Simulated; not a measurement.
# Ag6Se4Rb2, a composed functional: a self-consistent calculation at fixed positions

Program: an electronic-structure code (development build), plane waves with its own PAW datasets. The cell is strained, with displaced atoms. It was generated, and needn't be a real material.

## Input

Lengths are in Å, energies in eV and positions fractional. Keys for the starting density, mixing and convergence are left out.

```yaml
crystal:
  lattice:
    - [-0.030811, 4.470814, -0.007932]
    - [8.440361, -2.293624, -0.021655]
    - [3.657083, -0.010531, -8.097957]
  atoms:
    - { symbol: Ag, position: [0.035943, 0.128847, 0.607256] }
    - { symbol: Ag, position: [0.898585, 0.855432, 0.389885] }
    - { symbol: Se, position: [0.514714, 0.061958, 0.775402] }
    - { symbol: Se, position: [0.49283, 0.960881, 0.221811] }
    - { symbol: Ag, position: [0.578876, 0.170512, 0.346349] }
    - { symbol: Ag, position: [0.42543, 0.807133, 0.657977] }
    - { symbol: Ag, position: [0.679868, 0.357799, 0.564077] }
    - { symbol: Ag, position: [0.348153, 0.622358, 0.446063] }
    - { symbol: Se, position: [0.190935, 0.397724, 0.31472] }
    - { symbol: Se, position: [0.787811, 0.575299, 0.686763] }
    - { symbol: Rb, position: [0.137121, 0.261838, 0.937474] }
    - { symbol: Rb, position: [0.833753, 0.717803, 0.049449] }
kpoints:
  mp_grid: { grid: [4, 3, 3], shift: [0.0, 0.5, 0.5] }
magnetization:
  spin_polarized: false
scf:
  occupations: { method: fermi_dirac }
  lower_state_search: "off"
hamiltonian:
  pseudopotentials: { kind: paw }
  xc: { exchange: r2scan, correlation: pbesol }
basis:
  ecutwfc: 500
```

## Result

- Free energy: -74186.0331 eV per cell, -6182.1694 eV per atom (its zero depends on the PAW datasets)
- Energy extrapolated to zero smearing: -74186.0322 eV per cell
- Valence electrons: 196
- k-points at the start of the run: 19
- Spin: not polarised

Electrons near each atom are the smooth valence density's integral over a sphere (radii in Å: Ag 1.40, Se 1.40, Rb 1.40). The spheres may overlap, only waves up to 11 Å⁻¹ are summed, and the values aren't ionic charges.

| Atom | Electrons |
|---|---|
| Ag 1 | 18.12 |
| Ag 2 | 18.12 |
| Se 3 | 15.20 |
| Se 4 | 15.19 |
| Ag 5 | 18.03 |
| Ag 6 | 17.92 |
| Ag 7 | 18.22 |
| Ag 8 | 18.09 |
| Se 9 | 15.07 |
| Se 10 | 15.09 |
| Rb 11 | 7.47 |
| Rb 12 | 7.47 |

Long-wave Fourier components of the smooth valence density, as its integral over the cell times exp(-iG·r), in electrons:

| h k l | d, Å | Re | Im |
|---|---|---|---|
| 0 0 1 | 8.087 | -72.9 | 1.77 |
| 0 1 0 | 7.667 | 15.0 | -3.68 |
| 0 1 1 | 7.267 | 8.35 | -1.98 |
| 0 1 -1 | 4.679 | 8.99 | 3.31 |
| 0 1 2 | 4.409 | -17.4 | 3.69 |
| 1 -1 0 | 4.308 | -15.9 | 6.72 |
| 1 0 0 | 4.276 | -26.9 | 9.18 |
| 0 2 1 | 4.203 | 30.1 | -1.04 |
| 0 0 2 | 4.043 | -16.8 | -0.53 |
| 1 -1 -1 | 3.994 | -12.3 | -3.93 |
| 1 0 1 | 3.981 | -4.25 | -4.33 |
| 0 2 0 | 3.834 | -5.23 | -5.78 |
| 1 -1 1 | 3.636 | 14.3 | -7.61 |
| 0 2 2 | 3.633 | -30.0 | -3.14 |

This state isn't known to be the ground state.
